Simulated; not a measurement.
# Cs3Pd3Hg3, r2SCAN: a self-consistent calculation at fixed positions

Program: an electronic-structure code (development build), plane waves with its own PAW datasets. The cell is a known structure type with other elements put in, at an estimated volume. It was generated, and needn't be a real material.

## Input

Lengths are in Å, energies in eV and positions fractional. Keys for the starting density, mixing and convergence are left out.

```yaml
crystal:
  lattice:
    - [4.197385, 7.27008, 0.0]
    - [-4.197385, 7.27008, 0.0]
    - [0.0, 0.0, 4.196837]
  atoms:
    - { symbol: Cs, position: [0.6, 0.4, 0.5] }
    - { symbol: Cs, position: [0.4, 0.0, 0.5] }
    - { symbol: Cs, position: [0.0, 0.6, 0.5] }
    - { symbol: Pd, position: [0.0, 0.0, 0.5] }
    - { symbol: Pd, position: [0.3333, 0.3334, 0.0] }
    - { symbol: Pd, position: [0.6667, 0.6666, 0.0] }
    - { symbol: Hg, position: [0.26, 0.74, 0.0] }
    - { symbol: Hg, position: [0.74, 0.0, 0.0] }
    - { symbol: Hg, position: [0.0, 0.26, 0.0] }
kpoints:
  mp_grid: { grid: [3, 3, 4], shift: [0.0, 0.0, 0.5] }
magnetization:
  spin_polarized: false
scf:
  occupations: { method: fermi_dirac }
  lower_state_search: "off"
hamiltonian:
  pseudopotentials: { kind: paw }
  xc: r2scan
basis:
  ecutwfc: 500
```

## Result

- Free energy: -79497.9179 eV per cell, -8833.1020 eV per atom (its zero depends on the PAW datasets)
- Energy extrapolated to zero smearing: -79497.8299 eV per cell
- Valence electrons: 141
- k-points at the start of the run: 8
- Spin: not polarised

Electrons near each atom are the smooth valence density's integral over a sphere (radii in Å: Cs 1.40, Pd 1.40, Hg 1.40). The spheres may overlap, only waves up to 11 Å⁻¹ are summed, and the values aren't ionic charges.

| Atom | Electrons |
|---|---|
| Cs 1 | 6.73 |
| Cs 2 | 6.73 |
| Cs 3 | 6.73 |
| Pd 4 | 17.16 |
| Pd 5 | 17.18 |
| Pd 6 | 17.18 |
| Hg 7 | 18.56 |
| Hg 8 | 18.56 |
| Hg 9 | 18.56 |

Long-wave Fourier components of the smooth valence density, as its integral over the cell times exp(-iG·r), in electrons:

| h k l | d, Å | Re | Im |
|---|---|---|---|
| 0 1 0 | 7.270 | 11.5 | 0.00 |
| 1 0 0 | 7.270 | 11.5 | 0.00 |
| 1 1 0 | 7.270 | 11.5 | 0.00 |
| 1 -1 0 | 4.197 | 19.3 | 22.5 |
| 1 2 0 | 4.197 | 19.3 | 22.5 |
| 2 1 0 | 4.197 | 19.3 | -22.5 |
| 0 0 1 | 4.197 | 46.2 | 0.00 |
| 0 2 0 | 3.635 | -7.48 | 0.00 |
| 2 0 0 | 3.635 | -7.51 | 0.00 |
| 2 2 0 | 3.635 | -7.51 | 0.00 |
| 0 1 1 | 3.635 | -11.7 | 0.00 |
| 0 1 -1 | 3.635 | -11.7 | 0.00 |
| 1 0 1 | 3.635 | -11.7 | 0.00 |
| 1 0 -1 | 3.635 | -11.7 | 0.00 |

This state isn't known to be the ground state.
